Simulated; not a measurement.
# Ta2O5, Hartree-Fock: a self-consistent calculation at fixed positions

Program: an electronic-structure code (development build), plane waves with its own PAW datasets. The cell matches entry 2102124 of the Crystallography Open Database, at 1.000 times its volume per atom.

## Input

Lengths are in Å, energies in eV and positions fractional. Keys for the starting density, mixing and convergence are left out.

```yaml
crystal:
  lattice:
    - [2.6126, 2.34955, 0.0]
    - [2.6126, -2.34955, 0.0]
    - [1.82822, 0.0, -5.56057]
  atoms:
    - { symbol: Ta, position: [0.2172, 0.2172, 0.7304] }
    - { symbol: Ta, position: [0.7828, 0.7828, 0.2696] }
    - { symbol: O, position: [0.353, 0.025, 0.066] }
    - { symbol: O, position: [0.975, 0.647, 0.934] }
    - { symbol: O, position: [0.771, 0.409, 0.677] }
    - { symbol: O, position: [0.591, 0.229, 0.323] }
    - { symbol: O, position: [0.201, 0.799, 0.5] }
kpoints:
  mp_grid: { grid: [4, 4, 2], shift: [0, 0, 0] }
magnetization:
  spin_polarized: false
scf:
  occupations: { method: fermi_dirac, width: 0.0155 }
hamiltonian:
  pseudopotentials: { kind: paw }
  xc: hf
basis:
  ecutwfc: 420
```

## Result

The hybrid ran on the mesh above. Its free energy and density were then corrected to a 5×5×3 mesh, by adding the change that a PBE run showed between the two meshes.

- Free energy: -22410.0736 eV per cell, -3201.4391 eV per atom (its zero depends on the PAW datasets)
- Valence electrons: 56
- k-points at the start of the run: 14
- Spin: not polarised

Electrons near each atom are the smooth valence density's integral over a sphere (radii in Å: Ta 1.40, O 0.95). The spheres may overlap, only waves up to 11 Å⁻¹ are summed, and the values aren't ionic charges.

| Atom | Electrons |
|---|---|
| Ta 1 | 11.68 |
| Ta 2 | 11.68 |
| O 3 | 5.93 |
| O 4 | 5.93 |
| O 5 | 6.17 |
| O 6 | 6.17 |
| O 7 | 5.99 |

Long-wave Fourier components of the smooth valence density, as its integral over the cell times exp(-iG·r), in electrons:

| h k l | d, Å | Re | Im |
|---|---|---|---|
| 0 0 1 | 5.561 | -2.58 | 0.00 |
| 0 1 0 | 3.413 | 2.80 | 0.34 |
| 1 0 0 | 3.413 | 2.80 | -0.34 |
| 0 1 1 | 3.235 | 10.6 | -5.77 |
| 1 0 1 | 3.235 | 10.6 | 5.77 |
| 0 0 2 | 2.780 | -6.01 | 0.00 |
| 0 1 -1 | 2.665 | -6.00 | 7.91 |
| 1 0 -1 | 2.665 | -6.00 | -7.91 |
| 1 1 1 | 2.587 | -1.61 | 0.00 |
| 1 1 0 | 2.482 | -7.23 | 0.00 |
| 0 1 2 | 2.425 | -1.79 | 7.78 |
| 1 0 2 | 2.425 | -1.79 | -7.78 |
| 1 -1 0 | 2.350 | -2.55 | -14.7 |
| 1 1 2 | 2.229 | -4.03 | 0.00 |

This state isn't known to be the ground state.
